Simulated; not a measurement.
# CoS4Mo2, r2SCAN: a self-consistent calculation at fixed positions

Program: an electronic-structure code (development build), plane waves with its own PAW datasets. The cell matches entry 2106827 of the Crystallography Open Database, at 0.983 times its volume per atom.

## Input

Lengths are in Å, energies in eV and positions fractional. Keys for the starting density, mixing and convergence are left out.

```yaml
crystal:
  lattice:
    - [0.0, 3.258357, 0.0]
    - [3.673661, -1.629178, 5.132752]
    - [2.834602, 0.0, -5.132752]
  atoms:
    - { symbol: Co, position: [0.0, 0.0, 0.0] }
    - { symbol: S, position: [0.3622, 0.7244, 0.0228] }
    - { symbol: S, position: [0.6378, 0.2756, 0.9772] }
    - { symbol: S, position: [0.1045, 0.209, 0.4411] }
    - { symbol: S, position: [0.8955, 0.791, 0.5589] }
    - { symbol: Mo, position: [0.2569, 0.5138, 0.3095] }
    - { symbol: Mo, position: [0.7431, 0.4862, 0.6905] }
kpoints:
  mp_grid: { grid: [6, 3, 4], shift: [0.0, 0.5, 0.0] }
magnetization:
  spin_polarized: false
scf:
  occupations: { method: fermi_dirac }
  lower_state_search: "off"
hamiltonian:
  pseudopotentials: { kind: paw }
  xc: r2scan
basis:
  ecutwfc: 500
```

## Result

- Free energy: -18694.7822 eV per cell, -2670.6832 eV per atom (its zero depends on the PAW datasets)
- Energy extrapolated to zero smearing: -18694.7193 eV per cell
- Valence electrons: 69
- k-points at the start of the run: 38
- Spin: not polarised

Electrons near each atom are the smooth valence density's integral over a sphere (radii in Å: Co 1.39, S 1.32, Mo 1.40). The spheres may overlap, only waves up to 11 Å⁻¹ are summed, and the values aren't ionic charges.

| Atom | Electrons |
|---|---|
| Co 1 | 16.76 |
| S 2 | 5.55 |
| S 3 | 5.55 |
| S 4 | 5.65 |
| S 5 | 5.65 |
| Mo 6 | 12.93 |
| Mo 7 | 12.93 |

Long-wave Fourier components of the smooth valence density, as its integral over the cell times exp(-iG·r), in electrons:

| h k l | d, Å | Re | Im |
|---|---|---|---|
| 0 1 0 | 5.697 | -6.76 | 0.00 |
| 0 0 1 | 5.292 | 7.43 | 0.00 |
| 0 1 -1 | 5.133 | 19.8 | 0.00 |
| 0 1 1 | 3.243 | 17.0 | 0.00 |
| 0 2 -1 | 3.134 | 10.1 | 0.00 |
| 1 0 0 | 3.133 | 12.9 | 0.00 |
| 1 -1 0 | 3.133 | 12.9 | 0.00 |
| 0 1 -2 | 2.930 | 19.7 | 0.00 |
| 0 2 0 | 2.849 | 18.0 | 0.00 |
| 1 0 -1 | 2.848 | 21.1 | 0.00 |
| 1 -1 1 | 2.848 | 21.1 | 0.00 |
| 0 0 2 | 2.646 | 9.03 | 0.00 |
| 0 2 -2 | 2.566 | -5.88 | 0.00 |
| 1 0 1 | 2.566 | -6.64 | 0.00 |

This state isn't known to be the ground state.
